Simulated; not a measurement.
# NdCo5, a composed functional: a self-consistent calculation at fixed positions

Program: an electronic-structure code (development build), plane waves with its own PAW datasets. The cell is strained, with displaced atoms. It was generated, and needn't be a real material.

## Input

Lengths are in Å, energies in eV and positions fractional. Keys for the starting density, mixing and convergence are left out.

```yaml
crystal:
  lattice:
    - [2.501211, 4.320953, -0.0306]
    - [-2.48852, 4.313626, 0.059385]
    - [-0.071079, 0.013128, 3.918474]
  atoms:
    - { symbol: Nd, position: [0.002181, 0.014973, 0.023226] }
    - { symbol: Co, position: [0.495593, 0.492197, 0.503342] }
    - { symbol: Co, position: [0.520646, 0.991794, 0.506449] }
    - { symbol: Co, position: [0.990405, 0.497873, 0.474243] }
    - { symbol: Co, position: [0.336841, 0.344399, 0.007477] }
    - { symbol: Co, position: [0.668274, 0.661001, 0.000488] }
kpoints:
  mp_grid: { grid: [4, 4, 5], shift: [0.0, 0.0, 0.5] }
magnetization:
  spin_polarized: false
scf:
  occupations: { method: fermi_dirac, width: 0.0848 }
  lower_state_search: "off"
hamiltonian:
  pseudopotentials: { kind: paw }
  xc: { exchange: { rpbe: 0.22, rpw86: 0.78 }, correlation: lyp }
basis:
  ecutwfc: 420
```

## Result

- Free energy: -33112.7955 eV per cell, -5518.7992 eV per atom (its zero depends on the PAW datasets)
- Energy extrapolated to zero smearing: -33112.5743 eV per cell
- Valence electrons: 99
- k-points at the start of the run: 42
- Spin: not polarised

Electrons near each atom are the smooth valence density's integral over a sphere (radii in Å: Nd 1.40, Co 1.39). The spheres may overlap, only waves up to 11 Å⁻¹ are summed, and the values aren't ionic charges.

| Atom | Electrons |
|---|---|
| Nd 1 | 11.65 |
| Co 2 | 16.95 |
| Co 3 | 16.90 |
| Co 4 | 16.94 |
| Co 5 | 16.91 |
| Co 6 | 16.95 |

Long-wave Fourier components of the smooth valence density, as its integral over the cell times exp(-iG·r), in electrons:

| h k l | d, Å | Re | Im |
|---|---|---|---|
| 1 0 0 | 4.324 | -19.8 | 2.47 |
| 1 1 0 | 4.317 | -18.3 | 0.60 |
| 0 1 0 | 4.313 | -21.1 | -0.78 |
| 0 0 1 | 3.917 | -5.32 | -3.40 |
| 0 1 1 | 2.951 | 4.44 | 1.46 |
| 1 0 -1 | 2.944 | 6.67 | 1.50 |
| 1 1 1 | 2.910 | 7.46 | -0.23 |
| 1 1 -1 | 2.891 | 7.01 | -2.44 |
| 1 0 1 | 2.863 | 5.60 | -5.18 |
| 0 1 -1 | 2.851 | 5.33 | -1.89 |
| 2 1 0 | 2.496 | 16.0 | -6.76 |
| 1 -1 0 | 2.494 | 16.3 | 1.68 |
| 1 2 0 | 2.489 | 15.9 | -2.26 |
| 2 0 0 | 2.162 | 23.9 | -0.58 |

This state isn't known to be the ground state.
